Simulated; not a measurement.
# Mo4Se4Te4Ge, PBE: a self-consistent calculation at fixed positions

Program: an electronic-structure code (development build), plane waves with its own PAW datasets. The cell is a known structure type with other elements put in, then strained and with its atoms displaced. It was generated, and needn't be a real material.

## Input

Lengths are in Å, energies in eV and positions fractional. Keys for the starting density, mixing and convergence are left out.

```yaml
crystal:
  lattice:
    - [0.088876, 5.689093, 5.373918]
    - [4.973081, 0.272774, 5.19002]
    - [5.039303, 5.571417, 0.206552]
  atoms:
    - { symbol: Mo, position: [0.396211, 0.403516, 0.403377] }
    - { symbol: Mo, position: [0.790813, 0.400695, 0.40746] }
    - { symbol: Mo, position: [0.395875, 0.396459, 0.805767] }
    - { symbol: Mo, position: [0.412358, 0.789489, 0.404321] }
    - { symbol: Se, position: [0.635514, 0.636598, 0.640281] }
    - { symbol: Se, position: [0.096987, 0.647074, 0.626793] }
    - { symbol: Se, position: [0.636317, 0.63811, 0.097073] }
    - { symbol: Se, position: [0.639241, 0.087372, 0.633049] }
    - { symbol: Te, position: [0.139801, 0.112527, 0.13405] }
    - { symbol: Te, position: [0.588253, 0.14365, 0.134466] }
    - { symbol: Te, position: [0.127096, 0.15003, 0.582229] }
    - { symbol: Te, position: [0.131666, 0.582408, 0.140169] }
    - { symbol: Ge, position: [0.992709, 0.002287, 0.001204] }
kpoints:
  mp_grid: { grid: [3, 3, 3], shift: [0.0, 0.0, 0.5] }
magnetization:
  spin_polarized: false
scf:
  occupations: { method: fermi_dirac }
  lower_state_search: "off"
hamiltonian:
  pseudopotentials: { kind: paw }
  xc: pbe
basis:
  ecutwfc: 420
```

## Result

- Free energy: -73918.2579 eV per cell, -5686.0198 eV per atom (its zero depends on the PAW datasets)
- Energy extrapolated to zero smearing: -73918.2173 eV per cell
- Valence electrons: 198
- k-points at the start of the run: 14
- Spin: not polarised

Electrons near each atom are the smooth valence density's integral over a sphere (radii in Å: Mo 1.40, Se 1.40, Te 1.40, Ge 1.40). The spheres may overlap, only waves up to 11 Å⁻¹ are summed, and the values aren't ionic charges.

| Atom | Electrons |
|---|---|
| Mo 1 | 12.85 |
| Mo 2 | 12.86 |
| Mo 3 | 12.83 |
| Mo 4 | 12.92 |
| Se 5 | 15.17 |
| Se 6 | 15.24 |
| Se 7 | 15.26 |
| Se 8 | 15.22 |
| Te 9 | 14.27 |
| Te 10 | 14.33 |
| Te 11 | 14.30 |
| Te 12 | 14.34 |
| Ge 13 | 13.39 |

Long-wave Fourier components of the smooth valence density, as its integral over the cell times exp(-iG·r), in electrons:

| h k l | d, Å | Re | Im |
|---|---|---|---|
| 1 1 1 | 6.207 | -13.8 | 8.54 |
| 1 0 0 | 6.069 | -14.0 | -7.42 |
| 0 0 1 | 5.908 | -14.9 | -9.33 |
| 0 1 0 | 5.811 | -13.4 | -7.57 |
| 1 0 1 | 5.481 | 10.2 | -0.27 |
| 1 1 0 | 5.168 | 12.5 | 0.62 |
| 0 1 1 | 4.960 | 13.0 | -0.54 |
| 2 1 1 | 3.905 | 16.2 | 0.77 |
| 1 1 2 | 3.733 | 16.0 | -0.24 |
| 0 1 -1 | 3.630 | 16.6 | -0.94 |
| 1 -1 0 | 3.625 | 17.4 | 1.31 |
| 1 2 1 | 3.584 | 16.3 | -7.39 |
| 1 0 -1 | 3.574 | 15.6 | -0.02 |
| 2 1 2 | 3.354 | 15.4 | 8.25 |

This state isn't known to be the ground state.
